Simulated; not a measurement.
# Zn2P2Ca, revPBE: a self-consistent calculation at fixed positions

Program: an electronic-structure code (development build), plane waves with its own PAW datasets. The cell matches entry 7221217 of the Crystallography Open Database, at 1.009 times its volume per atom.

## Input

Lengths are in Å, energies in eV and positions fractional. Keys for the starting density, mixing and convergence are left out.

```yaml
crystal:
  lattice:
    - [2.025043, 3.507477, 0.0]
    - [-2.025043, 3.507477, 0.0]
    - [0.0, 0.0, 6.856461]
  atoms:
    - { symbol: Zn, position: [0.3333, 0.3334, 0.6318] }
    - { symbol: Zn, position: [0.6667, 0.6666, 0.3682] }
    - { symbol: P, position: [0.3333, 0.3334, 0.2606] }
    - { symbol: P, position: [0.6667, 0.6666, 0.7394] }
    - { symbol: Ca, position: [0.0, 0.0, 0.0] }
kpoints:
  mp_grid: { grid: [5, 5, 3], shift: [0.0, 0.0, 0.0] }
magnetization:
  spin_polarized: false
scf:
  occupations: { method: fermi_dirac }
  lower_state_search: "off"
hamiltonian:
  pseudopotentials: { kind: paw }
  xc: revpbe
basis:
  ecutwfc: 420
```

## Result

- Free energy: -9985.2742 eV per cell, -1997.0548 eV per atom (its zero depends on the PAW datasets)
- Energy extrapolated to zero smearing: -9985.2738 eV per cell
- Valence electrons: 44
- k-points at the start of the run: 24
- Spin: not polarised

Electrons near each atom are the smooth valence density's integral over a sphere (radii in Å: Zn 1.40, P 1.39, Ca 1.40). The spheres may overlap, only waves up to 11 Å⁻¹ are summed, and the values aren't ionic charges.

| Atom | Electrons |
|---|---|
| Zn 1 | 11.31 |
| Zn 2 | 11.31 |
| P 3 | 4.65 |
| P 4 | 4.65 |
| Ca 5 | 8.43 |

Long-wave Fourier components of the smooth valence density, as its integral over the cell times exp(-iG·r), in electrons:

| h k l | d, Å | Re | Im |
|---|---|---|---|
| 0 0 1 | 6.856 | -6.84 | 0.00 |
| 0 1 0 | 3.507 | -5.26 | 0.00 |
| 1 0 0 | 3.507 | -5.25 | 0.00 |
| 1 1 0 | 3.507 | -5.25 | 0.00 |
| 0 0 2 | 3.428 | -0.04 | 0.00 |
| 0 1 1 | 3.123 | 19.2 | 0.00 |
| 0 1 -1 | 3.123 | 4.20 | 0.00 |
| 1 0 1 | 3.123 | 19.2 | 0.00 |
| 1 0 -1 | 3.123 | 4.19 | 0.00 |
| 1 1 1 | 3.123 | 4.19 | 0.00 |
| 1 1 -1 | 3.123 | 19.2 | 0.00 |
| 0 1 2 | 2.452 | -6.34 | 0.00 |
| 0 1 -2 | 2.452 | 18.9 | 0.00 |
| 1 0 2 | 2.452 | -6.35 | 0.00 |

This state isn't known to be the ground state.
